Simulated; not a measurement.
# Mg2Br3, a composed functional: a self-consistent calculation at fixed positions

Program: an electronic-structure code (development build), plane waves with its own PAW datasets. The cell is a crystal's, with a point defect. It was generated, and needn't be a real material.

## Input

Lengths are in Å, energies in eV and positions fractional. Keys for the starting density, mixing and convergence are left out.

```yaml
crystal:
  lattice:
    - [5.834554, 3.501098, 0.004361]
    - [-1.952292, 3.513986, 0.015423]
    - [3.884336, 0.017571, 6.274262]
  atoms:
    - { symbol: Mg, position: [0.935956, 0.047399, 0.043225] }
    - { symbol: Mg, position: [0.506602, 0.531641, 0.006218] }
    - { symbol: Br, position: [0.969614, 0.5616, 0.288273] }
    - { symbol: Br, position: [0.512826, 0.916502, 0.697304] }
    - { symbol: Br, position: [0.949096, 0.325409, 0.748148] }
kpoints:
  mp_grid: { grid: [2, 3, 2], shift: [0, 0, 0] }
magnetization:
  spin_polarized: false
scf:
  occupations: { method: fermi_dirac, width: 0.0111 }
hamiltonian:
  pseudopotentials: { kind: paw }
  xc:
    exchange: pbe
    correlation: pbe
    exx: { coeff: 0.281, omega: 0.104 }
basis:
  ecutwfc: 420
```

## Result

The hybrid ran on the mesh above. Its free energy and density were then corrected to a 3×5×3 mesh, by adding the change that a PBE run showed between the two meshes.

- Free energy: -12208.3637 eV per cell, -2441.6727 eV per atom (its zero depends on the PAW datasets)
- Valence electrons: 41
- k-points at the start of the run: 8
- Spin: not polarised

Electrons near each atom are the smooth valence density's integral over a sphere (radii in Å: Mg 1.40, Br 1.40). The spheres may overlap, only waves up to 11 Å⁻¹ are summed, and the values aren't ionic charges.

| Atom | Electrons |
|---|---|
| Mg 1 | 8.68 |
| Mg 2 | 8.58 |
| Br 3 | 6.09 |
| Br 4 | 6.05 |
| Br 5 | 6.09 |

Long-wave Fourier components of the smooth valence density, as its integral over the cell times exp(-iG·r), in electrons:

| h k l | d, Å | Re | Im |
|---|---|---|---|
| 0 0 1 | 6.280 | 13.9 | 3.05 |
| 1 0 1 | 5.983 | -0.74 | -3.98 |
| 1 0 0 | 5.977 | 4.48 | 7.07 |
| 0 1 0 | 3.835 | -2.37 | -0.93 |
| 0 1 -1 | 3.818 | -3.36 | -5.28 |
| 1 0 2 | 3.567 | -4.06 | 1.67 |
| 1 0 -1 | 3.563 | -0.46 | 8.19 |
| 1 1 0 | 3.511 | 6.99 | -5.60 |
| 1 -1 1 | 3.410 | 9.35 | 1.32 |
| 2 0 1 | 3.400 | 11.4 | 5.55 |
| 0 0 2 | 3.140 | 4.80 | -4.70 |
| 1 1 1 | 3.074 | 19.9 | -3.04 |
| 1 1 -1 | 3.055 | 10.3 | 1.48 |
| 1 -1 0 | 3.004 | 5.37 | 7.69 |

This state isn't known to be the ground state.
